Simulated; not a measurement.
# S8B4Ba2Se, PBE: a self-consistent calculation at fixed positions

Program: an electronic-structure code (development build), plane waves with its own PAW datasets. The cell is a crystal's, with a point defect. It was generated, and needn't be a real material.

## Input

Lengths are in Å, energies in eV and positions fractional. Keys for the starting density, mixing and convergence are left out.

```yaml
crystal:
  lattice:
    - [6.944794, 0.013814, -0.012622]
    - [3.456082, -8.197219, 0.008549]
    - [2.264855, 0.015144, -5.894324]
  atoms:
    - { symbol: S, position: [0.258842, 0.026921, 0.77837] }
    - { symbol: S, position: [0.283121, 0.978428, 0.26583] }
    - { symbol: B, position: [0.844979, 0.742052, 0.6361] }
    - { symbol: B, position: [0.596164, 0.266046, 0.132575] }
    - { symbol: B, position: [0.446786, 0.055124, 0.949782] }
    - { symbol: B, position: [0.486124, 0.954523, 0.465388] }
    - { symbol: S, position: [0.423701, 0.26081, 0.938532] }
    - { symbol: S, position: [0.707074, 0.737673, 0.441902] }
    - { symbol: Ba, position: [0.908693, 0.297349, 0.526701] }
    - { symbol: Ba, position: [0.242423, 0.691073, 0.034943] }
    - { symbol: S, position: [0.664397, 0.08792, 0.362821] }
    - { symbol: S, position: [0.782984, 0.920384, 0.826567] }
    - { symbol: S, position: [0.160483, 0.55731, 0.593762] }
    - { symbol: S, position: [0.721274, 0.40954, 0.086652] }
    - { symbol: Se, position: [0.078484, 0.865911, 0.551501] }
kpoints:
  mp_grid: { grid: [3, 3, 3], shift: [0.5, 0.0, 0.0] }
magnetization:
  spin_polarized: false
scf:
  occupations: { method: fermi_dirac }
hamiltonian:
  pseudopotentials: { kind: paw }
  xc: pbe
total_charge: 2
basis:
  ecutwfc: 420
```

## Result

- Free energy: -25227.9189 eV per cell, -1681.8613 eV per atom (its zero depends on the PAW datasets)
- Energy extrapolated to zero smearing: -25227.8800 eV per cell
- Valence electrons: 94
- k-points at the start of the run: 14
- Spin: not polarised

Electrons near each atom are the smooth valence density's integral over a sphere (radii in Å: S 1.32, B 1.15, Ba 1.40, Se 1.40). The spheres may overlap, only waves up to 11 Å⁻¹ are summed, and the values aren't ionic charges.

| Atom | Electrons |
|---|---|
| S 1 | 5.36 |
| S 2 | 5.45 |
| B 3 | 2.97 |
| B 4 | 2.91 |
| B 5 | 2.98 |
| B 6 | 2.90 |
| S 7 | 5.53 |
| S 8 | 5.53 |
| Ba 9 | 7.25 |
| Ba 10 | 7.26 |
| S 11 | 5.39 |
| S 12 | 5.63 |
| S 13 | 5.12 |
| S 14 | 5.45 |
| Se 15 | 15.34 |

Long-wave Fourier components of the smooth valence density, as its integral over the cell times exp(-iG·r), in electrons:

| h k l | d, Å | Re | Im |
|---|---|---|---|
| 0 1 0 | 8.204 | 18.6 | 9.30 |
| 1 0 0 | 6.030 | 6.98 | -5.18 |
| 1 1 0 | 6.021 | 9.94 | 7.01 |
| 0 0 1 | 5.890 | -13.9 | 5.15 |
| 1 0 1 | 5.174 | -15.7 | 6.38 |
| 1 1 1 | 5.157 | -7.45 | -0.11 |
| 0 1 -1 | 4.793 | -4.25 | -14.7 |
| 0 1 1 | 4.777 | -14.0 | -7.85 |
| 1 -1 0 | 4.184 | -9.55 | -17.7 |
| 1 2 0 | 4.174 | -8.44 | 5.70 |
| 0 2 0 | 4.102 | -2.45 | 12.4 |
| 1 -1 1 | 3.868 | -0.42 | 7.11 |
| 1 2 1 | 3.848 | -7.60 | -2.16 |
| 1 1 -1 | 3.646 | 2.57 | 2.73 |

This state isn't known to be the ground state.
